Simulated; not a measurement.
# O6CoSbSr2, r2SCAN: a self-consistent calculation at fixed positions

Program: an electronic-structure code (development build), plane waves with its own PAW datasets. The cell is a known structure type with other elements put in, then strained and with its atoms displaced. It was generated, and needn't be a real material.

## Input

Lengths are in Å, energies in eV and positions fractional. Keys for the starting density, mixing and convergence are left out.

```yaml
crystal:
  lattice:
    - [0.015132, 5.539936, -0.011748]
    - [5.530766, 0.015132, 0.00373]
    - [2.770284, 2.78593, -3.958497]
  atoms:
    - { symbol: O, position: [0.231364, 0.288149, 0.015758] }
    - { symbol: O, position: [0.282484, 0.742285, 0.014951] }
    - { symbol: O, position: [0.812328, 0.746627, 0.957419] }
    - { symbol: O, position: [0.695832, 0.250553, 0.948897] }
    - { symbol: Co, position: [0.034397, 0.97598, 0.988182] }
    - { symbol: Sb, position: [0.489343, 0.520237, 0.996742] }
    - { symbol: Sr, position: [0.752264, 0.24317, 0.495173] }
    - { symbol: Sr, position: [0.259518, 0.774377, 0.490918] }
    - { symbol: O, position: [0.281478, 0.269926, 0.445936] }
    - { symbol: O, position: [0.763339, 0.739832, 0.49848] }
kpoints:
  mp_grid: { grid: [4, 4, 5], shift: [0.0, 0.5, 0.5] }
magnetization:
  spin_polarized: false
scf:
  occupations: { method: fermi_dirac, width: 0.1284 }
  lower_state_search: "off"
hamiltonian:
  pseudopotentials: { kind: paw }
  xc: r2scan
basis:
  ecutwfc: 500
```

## Result

- Free energy: -22155.0604 eV per cell, -2215.5060 eV per atom (its zero depends on the PAW datasets)
- Energy extrapolated to zero smearing: -22155.0386 eV per cell
- Valence electrons: 88
- k-points at the start of the run: 40
- Spin: not polarised

Electrons near each atom are the smooth valence density's integral over a sphere (radii in Å: O 0.95, Co 1.39, Sb 1.40, Sr 1.40). The spheres may overlap, only waves up to 11 Å⁻¹ are summed, and the values aren't ionic charges.

| Atom | Electrons |
|---|---|
| O 1 | 5.83 |
| O 2 | 6.03 |
| O 3 | 5.77 |
| O 4 | 5.75 |
| Co 5 | 16.80 |
| Sb 6 | 15.31 |
| Sr 7 | 8.08 |
| Sr 8 | 8.07 |
| O 9 | 5.88 |
| O 10 | 5.75 |

Long-wave Fourier components of the smooth valence density, as its integral over the cell times exp(-iG·r), in electrons:

| h k l | d, Å | Re | Im |
|---|---|---|---|
| 1 0 1 | 4.546 | -2.09 | -3.97 |
| 0 1 0 | 4.535 | 1.76 | 3.59 |
| 0 1 1 | 4.529 | -0.37 | 4.57 |
| 1 0 0 | 4.528 | 1.83 | -4.27 |
| 0 0 1 | 3.954 | 22.2 | 0.93 |
| 1 1 1 | 3.925 | 21.4 | 3.93 |
| 1 -1 0 | 3.903 | 21.0 | -5.04 |
| 1 1 2 | 2.788 | 18.2 | 2.06 |
| 1 -1 1 | 2.784 | 20.3 | -2.47 |
| 1 1 0 | 2.783 | 20.0 | 2.31 |
| 1 -1 -1 | 2.772 | 17.6 | -1.68 |
| 2 0 1 | 2.770 | 22.0 | -4.09 |
| 0 2 1 | 2.765 | 19.6 | 2.61 |
| 1 0 2 | 2.384 | 0.39 | -2.60 |

This state isn't known to be the ground state.
